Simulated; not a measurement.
# Li8F7, PBE: a self-consistent calculation at fixed positions

Program: an electronic-structure code (development build), plane waves with its own PAW datasets. The cell is a crystal's, with a point defect. It was generated, and needn't be a real material.

## Input

Lengths are in Å, energies in eV and positions fractional. Keys for the starting density, mixing and convergence are left out.

```yaml
crystal:
  lattice:
    - [0.0, 3.99060532, 3.99060532]
    - [3.99060532, 0.0, 3.99060532]
    - [3.99060532, 3.99060532, 0.0]
  atoms:
    - { symbol: Li, position: [0.0, 0.0, 0.0] }
    - { symbol: Li, position: [0.006028476, 0.006028476, 0.493971524], spin: 0.1667 }
    - { symbol: Li, position: [0.006028476, 0.493971524, 0.006028476], spin: 0.1667 }
    - { symbol: Li, position: [0.006028476, 0.493971524, 0.493971524], spin: 0.1667 }
    - { symbol: Li, position: [0.493971524, 0.006028476, 0.006028476], spin: 0.1667 }
    - { symbol: Li, position: [0.493971524, 0.006028476, 0.493971524], spin: 0.1667 }
    - { symbol: Li, position: [0.493971524, 0.493971524, 0.006028476], spin: 0.1667 }
    - { symbol: Li, position: [0.5, 0.5, 0.5] }
    - { symbol: F, position: [0.25, 0.25, 0.25] }
    - { symbol: F, position: [0.25, 0.25, 0.75] }
    - { symbol: F, position: [0.25, 0.75, 0.25] }
    - { symbol: F, position: [0.25, 0.75, 0.75] }
    - { symbol: F, position: [0.75, 0.25, 0.25] }
    - { symbol: F, position: [0.75, 0.25, 0.75] }
    - { symbol: F, position: [0.75, 0.75, 0.25] }
kpoints:
  mp_grid: { grid: [4, 4, 4], shift: [0.0, 0.0, 0.0] }
magnetization:
  spin_polarized: true
scf:
  occupations: { method: fermi_dirac }
hamiltonian:
  pseudopotentials: { kind: paw }
  xc: pbe
basis:
  ecutwfc: 420
```

## Result

- Free energy: -7316.6653 eV per cell, -487.7777 eV per atom (its zero depends on the PAW datasets)
- Energy extrapolated to zero smearing: -7316.6628 eV per cell
- Valence electrons: 73
- k-points at the start of the run: 8
- Spin: collinear
- Total spin moment of the cell: about 1.0 μB

Electrons near each atom are the smooth valence density's integral over a sphere (radii in Å: Li 1.40, F 0.96). The spheres may overlap, only waves up to 11 Å⁻¹ are summed, and the values aren't ionic charges. The spin moments are the program's own, from other spheres that don't overlap.

| Atom | Electrons | Spin moment, μB |
|---|---|---|
| Li 1 | 3.76 | 0.00 |
| Li 2 | 3.63 | 0.02 |
| Li 3 | 3.63 | 0.02 |
| Li 4 | 3.63 | 0.02 |
| Li 5 | 3.63 | 0.02 |
| Li 6 | 3.63 | 0.02 |
| Li 7 | 3.63 | 0.02 |
| Li 8 | 3.76 | 0.00 |
| F 9 | 6.78 | 0.00 |
| F 10 | 6.76 | 0.02 |
| F 11 | 6.76 | 0.02 |
| F 12 | 6.76 | 0.02 |
| F 13 | 6.76 | 0.02 |
| F 14 | 6.76 | 0.02 |
| F 15 | 6.76 | 0.02 |

Long-wave Fourier components of the smooth valence density, as its integral over the cell times exp(-iG·r), in electrons:

| h k l | d, Å | Re | Im |
|---|---|---|---|
| 0 0 1 | 4.608 | 0.00 | -6.74 |
| 0 1 0 | 4.608 | 0.00 | -6.74 |
| 1 0 0 | 4.608 | 0.00 | -6.74 |
| 1 1 1 | 4.608 | 0.00 | 6.74 |
| 0 1 1 | 3.991 | 6.03 | 0.00 |
| 1 0 1 | 3.991 | 6.03 | 0.00 |
| 1 1 0 | 3.991 | 6.03 | 0.00 |
| 1 2 1 | 2.822 | -5.21 | 0.00 |
| 2 1 1 | 2.822 | -5.21 | 0.00 |
| 0 1 -1 | 2.822 | -5.21 | 0.00 |
| 1 0 -1 | 2.822 | -5.21 | 0.00 |
| 1 1 2 | 2.822 | -5.21 | 0.00 |
| 1 -1 0 | 2.822 | -5.21 | 0.00 |
| 0 1 2 | 2.406 | 0.00 | 4.60 |

This state isn't known to be the ground state.
